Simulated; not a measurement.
# CrTl2Cl6, PBE +U: a self-consistent calculation at fixed positions

Program: an electronic-structure code (development build), plane waves with its own PAW datasets. The cell is a known structure type with other elements put in, at an estimated volume. It was generated, and needn't be a real material.

## Input

Lengths are in Å, energies in eV and positions fractional. Keys for the starting density, mixing and convergence are left out.

```yaml
crystal:
  lattice:
    - [0.0, 4.90601241, 4.90601241]
    - [4.90601241, 0.0, 4.90601241]
    - [4.90601241, 4.90601241, 0.0]
  atoms:
    - { symbol: Cr, position: [0.0, 0.0, 0.0] }
    - { symbol: Tl, position: [0.25, 0.25, 0.25] }
    - { symbol: Tl, position: [0.75, 0.75, 0.75] }
    - { symbol: Cl, position: [0.76, 0.24, 0.24] }
    - { symbol: Cl, position: [0.24, 0.76, 0.24] }
    - { symbol: Cl, position: [0.24, 0.76, 0.76] }
    - { symbol: Cl, position: [0.76, 0.24, 0.76] }
    - { symbol: Cl, position: [0.24, 0.24, 0.76] }
    - { symbol: Cl, position: [0.76, 0.76, 0.24] }
kpoints:
  mp_grid: { grid: [3, 3, 3], shift: [0.0, 0.0, 0.0] }
magnetization:
  spin_polarized: false
scf:
  occupations: { method: tetrahedron }
hamiltonian:
  pseudopotentials: { kind: paw }
  xc: pbe
  hubbard:
    projectors: all-electron-ortho-atomic
    sites: [{ species: Cr, l: d, u_eff: 5.61 }]
basis:
  ecutwfc: 420
```

## Result

- Free energy: -32745.5670 eV per cell, -3638.3963 eV per atom (its zero depends on the PAW datasets)
- Valence electrons: 82
- k-points at the start of the run: 14 (the crystal's symmetry wasn't imposed)
- Spin: not polarised

Electrons near each atom are the smooth valence density's integral over a sphere (radii in Å: Cr 1.40, Tl 1.40, Cl 1.28). The spheres may overlap, only waves up to 11 Å⁻¹ are summed, and the values aren't ionic charges.

| Atom | Electrons |
|---|---|
| Cr 1 | 13.26 |
| Tl 2 | 11.08 |
| Tl 3 | 11.08 |
| Cl 4 | 6.18 |
| Cl 5 | 6.18 |
| Cl 6 | 6.18 |
| Cl 7 | 6.18 |
| Cl 8 | 6.18 |
| Cl 9 | 6.18 |

Eigenvalues of the Hubbard occupation matrices (for one spin):

- Cr 1 3d: 0.14 0.14 0.49 0.49 0.99

Long-wave Fourier components of the smooth valence density, as its integral over the cell times exp(-iG·r), in electrons:

| h k l | d, Å | Re | Im |
|---|---|---|---|
| 0 0 1 | 5.665 | 14.2 | 0.00 |
| 0 1 0 | 5.665 | 14.3 | 0.00 |
| 1 0 0 | 5.665 | 14.3 | 0.00 |
| 1 1 1 | 5.665 | 14.3 | 0.00 |
| 0 1 1 | 4.906 | 2.72 | 0.00 |
| 1 0 1 | 4.906 | 2.72 | 0.00 |
| 1 1 0 | 4.906 | 2.72 | 0.00 |
| 0 1 -1 | 3.469 | 17.4 | 0.00 |
| 1 0 -1 | 3.469 | 17.4 | 0.00 |
| 1 1 2 | 3.469 | 17.4 | 0.00 |
| 1 2 1 | 3.469 | 17.5 | 0.00 |
| 1 -1 0 | 3.469 | 17.5 | 0.00 |
| 2 1 1 | 3.469 | 17.5 | 0.00 |
| 0 1 2 | 2.958 | 8.57 | 0.00 |

This state isn't known to be the ground state.
